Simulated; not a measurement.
# Cu4CoSi2Se7, r2SCAN +U: a self-consistent calculation at fixed positions

Program: an electronic-structure code (development build), plane waves with its own PAW datasets. The cell is a known structure type with other elements put in, at an estimated volume. It was generated, and needn't be a real material.

## Input

Lengths are in Å, energies in eV and positions fractional. Keys for the starting density, mixing and convergence are left out.

```yaml
crystal:
  lattice:
    - [0.0, 5.581979, 0.0]
    - [6.067894, -2.790989, 0.0]
    - [1.300529, 0.0, -8.479208]
  atoms:
    - { symbol: Cu, position: [0.716, 0.42, 0.8605] }
    - { symbol: Cu, position: [0.296, 0.58, 0.1395] }
    - { symbol: Co, position: [0.0, 0.0, 0.0] }
    - { symbol: Cu, position: [0.1599, 0.2818, 0.564] }
    - { symbol: Cu, position: [0.8781, 0.7182, 0.436] }
    - { symbol: Si, position: [0.4205, 0.851, 0.7157] }
    - { symbol: Si, position: [0.5695, 0.149, 0.2843] }
    - { symbol: Se, position: [0.0621, 0.5722, 0.6503] }
    - { symbol: Se, position: [0.4899, 0.4278, 0.3497] }
    - { symbol: Se, position: [0.3257, 0.1254, 0.7826] }
    - { symbol: Se, position: [0.2003, 0.8746, 0.2174] }
    - { symbol: Se, position: [0.605, 0.724, 0.9107] }
    - { symbol: Se, position: [0.881, 0.276, 0.0893] }
    - { symbol: Se, position: [0.721, 0.0, 0.5] }
kpoints:
  mp_grid: { grid: [4, 3, 2], shift: [0.0, 0.5, 0.0] }
magnetization:
  spin_polarized: false
scf:
  occupations: { method: fermi_dirac }
  lower_state_search: "off"
hamiltonian:
  pseudopotentials: { kind: paw }
  xc: r2scan
  hubbard:
    projectors: all-electron-ortho-atomic
    sites:
      - { species: Co, l: d, u_eff: 2.95 }
      - { species: Cu, l: d, u_eff: 5.89 }
basis:
  ecutwfc: 500
```

## Result

- Free energy: -71281.6425 eV per cell, -5091.5459 eV per atom (its zero depends on the PAW datasets)
- Energy extrapolated to zero smearing: -71281.5551 eV per cell
- Valence electrons: 213
- k-points at the start of the run: 14
- Spin: not polarised

Electrons near each atom are the smooth valence density's integral over a sphere (radii in Å: Cu 1.40, Co 1.39, Si 1.40, Se 1.40). The spheres may overlap, only waves up to 11 Å⁻¹ are summed, and the values aren't ionic charges.

| Atom | Electrons |
|---|---|
| Cu 1 | 18.63 |
| Cu 2 | 18.63 |
| Co 3 | 16.50 |
| Cu 4 | 18.64 |
| Cu 5 | 18.64 |
| Si 6 | 3.80 |
| Si 7 | 3.80 |
| Se 8 | 15.30 |
| Se 9 | 15.30 |
| Se 10 | 15.29 |
| Se 11 | 15.29 |
| Se 12 | 15.29 |
| Se 13 | 15.29 |
| Se 14 | 15.27 |

Eigenvalues of the Hubbard occupation matrices (for one spin):

- Cu 1 3d: 0.99 0.99 0.99 0.99 0.99
- Cu 2 3d: 0.99 0.99 0.99 0.99 0.99
- Co 3 3d: 0.26 0.84 0.88 0.96 0.99
- Cu 4 3d: 0.98 0.99 0.99 0.99 0.99
- Cu 5 3d: 0.98 0.99 0.99 0.99 0.99

Long-wave Fourier components of the smooth valence density, as its integral over the cell times exp(-iG·r), in electrons:

| h k l | d, Å | Re | Im |
|---|---|---|---|
| 0 0 1 | 8.479 | 3.49 | 0.00 |
| 0 1 0 | 5.998 | -15.0 | 0.00 |
| 0 1 1 | 5.289 | 19.4 | 0.00 |
| 1 0 0 | 5.061 | 17.5 | -2.60 |
| 1 -1 0 | 5.061 | 17.5 | -2.60 |
| 0 1 -1 | 4.580 | -14.4 | 0.00 |
| 1 0 1 | 4.473 | -17.2 | 2.36 |
| 1 -1 -1 | 4.473 | -17.2 | 2.36 |
| 0 0 2 | 4.240 | 20.0 | 0.00 |
| 1 0 -1 | 4.228 | 2.57 | 2.73 |
| 1 -1 1 | 4.228 | 2.57 | 2.72 |
| 0 1 2 | 3.740 | 3.34 | 0.00 |
| 1 -1 -2 | 3.357 | -20.2 | -0.02 |
| 1 0 2 | 3.357 | -20.2 | -0.02 |

A later search on this cell and these settings reached a state 3.5 meV per atom lower, so the state above isn't the ground state.
